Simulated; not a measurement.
# Cr2IF7Sr2, r2SCAN: a self-consistent calculation at fixed positions

Program: an electronic-structure code (development build), plane waves with its own PAW datasets. The cell is a crystal's, with a point defect. It was generated, and needn't be a real material.

## Input

Lengths are in Å, energies in eV and positions fractional. Keys for the starting density, mixing and convergence are left out.

```yaml
crystal:
  lattice:
    - [0.094743, 6.339184, 0.006555]
    - [6.229241, 0.094743, -0.089679]
    - [3.248304, 3.210655, -5.902542]
  atoms:
    - { symbol: Cr, position: [0.477957, 0.003643, 0.992616] }
    - { symbol: Cr, position: [0.039947, 0.513977, 0.987454] }
    - { symbol: I, position: [0.811437, 0.298068, 0.772393] }
    - { symbol: F, position: [0.296177, 0.442812, 0.758712] }
    - { symbol: F, position: [0.413737, 0.959374, 0.736132] }
    - { symbol: F, position: [0.930326, 0.82783, 0.777076] }
    - { symbol: F, position: [0.694365, 0.560542, 0.257796] }
    - { symbol: F, position: [0.152721, 0.662726, 0.287796] }
    - { symbol: F, position: [0.0482, 0.199716, 0.25519] }
    - { symbol: F, position: [0.506811, 0.080619, 0.242545] }
    - { symbol: Sr, position: [0.261962, 0.268317, 0.484458] }
    - { symbol: Sr, position: [0.757964, 0.767158, 0.452944] }
kpoints:
  mp_grid: { grid: [3, 4, 3], shift: [0.5, 0.0, 0.5] }
magnetization:
  spin_polarized: false
scf:
  occupations: { method: methfessel_paxton, width: 0.1716 }
  lower_state_search: "off"
hamiltonian:
  pseudopotentials: { kind: paw }
  xc: r2scan
total_charge: 2
basis:
  ecutwfc: 500
```

## Result

- Free energy: -27087.5267 eV per cell, -2257.2939 eV per atom (its zero depends on the PAW datasets)
- Energy extrapolated to zero smearing: -27087.5149 eV per cell
- Valence electrons: 112
- k-points at the start of the run: 19
- Spin: not polarised

Electrons near each atom are the smooth valence density's integral over a sphere (radii in Å: Cr 1.40, I 1.40, F 0.96, Sr 1.40). The spheres may overlap, only waves up to 11 Å⁻¹ are summed, and the values aren't ionic charges.

| Atom | Electrons |
|---|---|
| Cr 1 | 12.76 |
| Cr 2 | 12.51 |
| I 3 | 15.24 |
| F 4 | 6.65 |
| F 5 | 6.64 |
| F 6 | 6.61 |
| F 7 | 6.65 |
| F 8 | 6.67 |
| F 9 | 6.64 |
| F 10 | 6.65 |
| Sr 11 | 7.97 |
| Sr 12 | 7.91 |

Long-wave Fourier components of the smooth valence density, as its integral over the cell times exp(-iG·r), in electrons:

| h k l | d, Å | Re | Im |
|---|---|---|---|
| 0 0 1 | 5.859 | 10.1 | 6.23 |
| 1 0 0 | 5.581 | 4.51 | 0.85 |
| 1 0 1 | 5.568 | -4.35 | 1.99 |
| 0 1 1 | 5.565 | 8.72 | -1.23 |
| 0 1 0 | 5.432 | -2.57 | -8.97 |
| 1 1 1 | 4.510 | -11.1 | 9.94 |
| 1 -1 0 | 4.375 | -22.8 | -1.76 |
| 1 1 2 | 3.607 | -34.4 | 5.86 |
| 1 -1 -1 | 3.544 | -26.6 | 7.89 |
| 1 1 0 | 3.541 | -28.4 | 1.19 |
| 1 -1 1 | 3.469 | -32.2 | -8.82 |
| 0 1 2 | 3.353 | -1.01 | 3.15 |
| 1 0 -1 | 3.329 | 3.89 | -2.58 |
| 1 0 2 | 3.321 | -6.72 | -1.37 |

This state isn't known to be the ground state.
